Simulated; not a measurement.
# ErFe, r2SCAN: a self-consistent calculation at fixed positions

Program: an electronic-structure code (development build), plane waves with its own PAW datasets. The cell is a known structure type with other elements put in, then strained and with its atoms displaced. It was generated, and needn't be a real material.

## Input

Lengths are in Å, energies in eV and positions fractional. Keys for the starting density, mixing and convergence are left out.

```yaml
crystal:
  lattice:
    - [3.40748, 0.032215, -0.05607]
    - [0.032215, 3.527409, 0.033082]
    - [-0.05607, 0.033082, 3.592052]
  atoms:
    - { symbol: Er, position: [0.945852, 0.97868, 0.989449] }
    - { symbol: Fe, position: [0.418499, 0.445047, 0.511745] }
kpoints:
  mp_grid: { grid: [5, 5, 5], shift: [0.5, 0.0, 0.5] }
magnetization:
  spin_polarized: false
scf:
  occupations: { method: cold, width: 0.0249 }
hamiltonian:
  pseudopotentials: { kind: paw }
  xc: r2scan
basis:
  ecutwfc: 500
```

## Result

- Free energy: -16580.4992 eV per cell, -8290.2496 eV per atom (its zero depends on the PAW datasets)
- Energy extrapolated to zero smearing: -16580.4995 eV per cell
- Valence electrons: 38
- k-points at the start of the run: 63
- Spin: not polarised

Electrons near each atom are the smooth valence density's integral over a sphere (radii in Å: Er 1.40, Fe 1.40). The spheres may overlap, only waves up to 11 Å⁻¹ are summed, and the values aren't ionic charges.

| Atom | Electrons |
|---|---|
| Er 1 | 19.98 |
| Fe 2 | 15.33 |

Long-wave Fourier components of the smooth valence density, as its integral over the cell times exp(-iG·r), in electrons:

| h k l | d, Å | Re | Im |
|---|---|---|---|
| 0 0 1 | 3.590 | 3.52 | 2.01 |
| 0 1 0 | 3.526 | 4.08 | -2.11 |
| 1 0 0 | 3.406 | 4.07 | -0.80 |
| 0 1 1 | 2.540 | 22.5 | 5.31 |
| 1 0 -1 | 2.512 | 20.7 | 9.08 |
| 0 1 -1 | 2.492 | 21.8 | 4.98 |
| 1 1 0 | 2.473 | 17.8 | 13.4 |
| 1 0 1 | 2.432 | 20.4 | 9.12 |
| 1 -1 0 | 2.427 | 21.9 | 4.18 |
| 1 1 -1 | 2.046 | 4.57 | -2.70 |
| 1 -1 -1 | 2.045 | 2.10 | -0.57 |
| 1 1 1 | 2.027 | 2.92 | -0.64 |
| 1 -1 1 | 1.978 | 1.49 | 1.96 |
| 0 0 2 | 1.795 | 16.3 | 0.08 |

This state isn't known to be the ground state.
